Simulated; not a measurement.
# Sb2Te4Sn, a composed functional: a self-consistent calculation at fixed positions

Program: an electronic-structure code (development build), plane waves with its own PAW datasets. The cell matches entry 1541874 of the Crystallography Open Database, at 1.025 times its volume per atom.

## Input

Lengths are in Å, energies in eV and positions fractional. Keys for the starting density, mixing and convergence are left out.

```yaml
crystal:
  lattice:
    - [4.345066, 0.0, 0.0]
    - [-2.172533, 3.762938, 0.0]
    - [-2.172533, 1.254313, 14.013091]
  atoms:
    - { symbol: Sb, position: [0.432, 0.568, 0.296] }
    - { symbol: Sb, position: [0.568, 0.432, 0.704] }
    - { symbol: Te, position: [0.146, 0.854, 0.438] }
    - { symbol: Te, position: [0.854, 0.146, 0.562] }
    - { symbol: Sn, position: [0.0, 0.0, 0.0] }
    - { symbol: Te, position: [0.284, 0.716, 0.852] }
    - { symbol: Te, position: [0.716, 0.284, 0.148] }
kpoints:
  mp_grid: { grid: [3, 3, 1], shift: [0, 0, 0] }
magnetization:
  spin_polarized: false
scf:
  occupations: { method: fermi_dirac, width: 0.0734 }
hamiltonian:
  pseudopotentials: { kind: paw }
  xc:
    exchange: hjs_pbesol
    correlation: pbesol
    exx: { coeff: 0.308, omega: 0.153 }
basis:
  ecutwfc: 420
```

## Result

The hybrid ran on the mesh above. Its free energy and density were then corrected to a 5×5×2 mesh, by adding the change that a PBEsol run showed between the two meshes.

- Free energy: -46589.1574 eV per cell, -6655.5939 eV per atom (its zero depends on the PAW datasets)
- Valence electrons: 108
- k-points at the start of the run: 4
- Spin: not polarised

Electrons near each atom are the smooth valence density's integral over a sphere (radii in Å: Sb 1.40, Te 1.40, Sn 1.40). The spheres may overlap, only waves up to 11 Å⁻¹ are summed, and the values aren't ionic charges.

| Atom | Electrons |
|---|---|
| Sb 1 | 12.79 |
| Sb 2 | 12.79 |
| Te 3 | 14.01 |
| Te 4 | 14.01 |
| Sn 5 | 11.96 |
| Te 6 | 14.02 |
| Te 7 | 14.02 |

Long-wave Fourier components of the smooth valence density, as its integral over the cell times exp(-iG·r), in electrons:

| h k l | d, Å | Re | Im |
|---|---|---|---|
| 0 0 1 | 14.013 | -4.88 | 0.00 |
| 0 0 2 | 7.006 | 2.20 | 0.00 |
| 0 0 3 | 4.671 | -4.86 | 0.00 |
| 0 1 0 | 3.748 | -0.50 | 0.00 |
| 1 0 0 | 3.748 | -0.50 | 0.00 |
| 1 -1 -1 | 3.748 | -0.49 | 0.00 |
| 0 1 1 | 3.704 | -2.86 | 0.00 |
| 1 0 -1 | 3.704 | -2.86 | 0.00 |
| 1 -1 0 | 3.704 | -2.86 | 0.00 |
| 0 1 -1 | 3.543 | 2.05 | 0.00 |
| 1 0 1 | 3.543 | 2.05 | 0.00 |
| 1 -1 -2 | 3.543 | 2.05 | 0.00 |
| 0 0 4 | 3.503 | -0.65 | 0.00 |
| 0 1 2 | 3.435 | -1.57 | 0.00 |

This state isn't known to be the ground state.
